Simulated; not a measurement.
# C4H6, r2SCAN: a self-consistent calculation at fixed positions

Program: an electronic-structure code (development build), plane waves with its own PAW datasets. The cell is strained, with displaced atoms. It was generated, and needn't be a real material.

## Input

Lengths are in Å, energies in eV and positions fractional. Keys for the starting density, mixing and convergence are left out.

```yaml
crystal:
  lattice:
    - [3.620887, 3.259609, 0.007268]
    - [3.623525, -3.262534, -0.011]
    - [0.793318, -0.011646, -4.049759]
  atoms:
    - { symbol: C, position: [0.083129, 0.084096, 0.91522] }
    - { symbol: C, position: [0.925778, 0.913545, 0.088182] }
    - { symbol: C, position: [0.276948, 0.271191, 0.725847] }
    - { symbol: C, position: [0.730515, 0.72399, 0.274637] }
    - { symbol: H, position: [0.268687, 0.270441, 0.442665] }
    - { symbol: H, position: [0.720979, 0.72807, 0.543993] }
    - { symbol: H, position: [0.482068, 0.224875, 0.76163] }
    - { symbol: H, position: [0.78818, 0.521269, 0.225265] }
    - { symbol: H, position: [0.515937, 0.793168, 0.22258] }
    - { symbol: H, position: [0.215695, 0.492124, 0.772886] }
kpoints:
  mp_grid: { grid: [4, 4, 5], shift: [0.5, 0.5, 0.0] }
magnetization:
  spin_polarized: false
scf:
  occupations: { method: fermi_dirac }
  lower_state_search: "off"
hamiltonian:
  pseudopotentials: { kind: paw }
  xc: r2scan
basis:
  ecutwfc: 500
```

## Result

- Free energy: -1101.3783 eV per cell, -110.1378 eV per atom (its zero depends on the PAW datasets)
- Energy extrapolated to zero smearing: -1101.3783 eV per cell
- Valence electrons: 22
- k-points at the start of the run: 40
- Spin: not polarised

Electrons near each atom are the smooth valence density's integral over a sphere (radii in Å: C 1.06, H 0.66). The spheres may overlap, only waves up to 11 Å⁻¹ are summed, and the values aren't ionic charges.

| Atom | Electrons |
|---|---|
| C 1 | 4.48 |
| C 2 | 4.47 |
| C 3 | 4.66 |
| C 4 | 4.72 |
| H 5 | 0.77 |
| H 6 | 0.85 |
| H 7 | 0.95 |
| H 8 | 0.93 |
| H 9 | 0.85 |
| H 10 | 0.83 |

Long-wave Fourier components of the smooth valence density, as its integral over the cell times exp(-iG·r), in electrons:

| h k l | d, Å | Re | Im |
|---|---|---|---|
| 1 0 0 | 4.806 | 3.27 | -0.16 |
| 0 1 0 | 4.805 | 3.13 | 0.08 |
| 0 0 1 | 4.049 | 3.07 | -0.11 |
| 1 1 0 | 3.554 | -4.56 | -0.02 |
| 0 1 1 | 3.324 | 11.4 | 0.04 |
| 1 0 1 | 3.309 | 11.4 | -0.35 |
| 1 -1 0 | 3.261 | 11.2 | -0.35 |
| 1 1 1 | 2.970 | 2.11 | 0.03 |
| 1 0 -1 | 2.921 | -2.97 | 0.08 |
| 0 1 -1 | 2.910 | -3.14 | 0.07 |
| 1 -1 -1 | 2.547 | 1.58 | -0.02 |
| 1 -1 1 | 2.533 | 1.40 | -0.12 |
| 1 1 -1 | 2.448 | 4.90 | -0.17 |
| 2 0 0 | 2.403 | -2.35 | 0.03 |

This state isn't known to be the ground state.
